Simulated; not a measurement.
# Cd2Cl4In, a composed functional: a self-consistent calculation at fixed positions

Program: an electronic-structure code (development build), plane waves with its own PAW datasets. The cell is a stack of two films. It was generated, and needn't be a real material.

## Input

Lengths are in Å, energies in eV and positions fractional. Keys for the starting density, mixing and convergence are left out.

```yaml
crystal:
  lattice:
    - [3.900554, 0.035937, -0.09154]
    - [-1.650248, 3.418499, 0.04049]
    - [-0.346834, 0.004228, 14.836993]
  atoms:
    - { symbol: Cd, position: [0.938833, 0.449818, 0.198057] }
    - { symbol: Cd, position: [0.603929, 0.751376, 0.54405] }
    - { symbol: Cl, position: [0.236981, 0.983436, 0.077702] }
    - { symbol: Cl, position: [0.956174, 0.391519, 0.435903] }
    - { symbol: Cl, position: [0.64755, 0.77433, 0.27511] }
    - { symbol: Cl, position: [0.291963, 0.121944, 0.625358] }
    - { symbol: In, position: [0.082367, 0.515843, 0.844481] }
kpoints:
  mp_grid: { grid: [5, 5, 2], shift: [0.0, 0.0, 0.0] }
magnetization:
  spin_polarized: false
scf:
  occupations: { method: cold, width: 0.0146 }
  lower_state_search: "off"
hamiltonian:
  pseudopotentials: { kind: paw }
  xc: { exchange: r2scan, correlation: pbe }
basis:
  ecutwfc: 500
```

## Result

- Free energy: -26488.1363 eV per cell, -3784.0195 eV per atom (its zero depends on the PAW datasets)
- Energy extrapolated to zero smearing: -26488.1362 eV per cell
- Valence electrons: 81
- k-points at the start of the run: 26
- Spin: not polarised

Electrons near each atom are the smooth valence density's integral over a sphere (radii in Å: Cd 1.40, Cl 1.28, In 1.40). The spheres may overlap, only waves up to 11 Å⁻¹ are summed, and the values aren't ionic charges.

| Atom | Electrons |
|---|---|
| Cd 1 | 18.59 |
| Cd 2 | 18.54 |
| Cl 3 | 6.20 |
| Cl 4 | 6.23 |
| Cl 5 | 6.33 |
| Cl 6 | 6.28 |
| In 7 | 11.18 |

Long-wave Fourier components of the smooth valence density, as its integral over the cell times exp(-iG·r), in electrons:

| h k l | d, Å | Re | Im |
|---|---|---|---|
| 0 0 1 | 14.825 | -11.6 | -10.5 |
| 0 0 2 | 7.412 | -1.37 | -15.0 |
| 0 0 3 | 4.942 | -30.5 | 21.9 |
| 0 0 4 | 3.706 | 1.57 | -7.53 |
| 1 0 0 | 3.526 | 10.1 | 6.49 |
| 1 0 -1 | 3.463 | 6.41 | -1.45 |
| 0 1 0 | 3.434 | -17.3 | 9.91 |
| 1 0 1 | 3.398 | 27.7 | -21.3 |
| 0 1 1 | 3.346 | -8.27 | -3.59 |
| 0 1 -1 | 3.344 | -1.04 | -17.6 |
| 1 -1 0 | 3.247 | -11.9 | 10.5 |
| 1 0 -2 | 3.237 | -20.0 | -6.97 |
| 1 -1 -1 | 3.198 | -12.3 | -21.7 |
| 1 -1 1 | 3.146 | -17.7 | -2.39 |

This state isn't known to be the ground state.
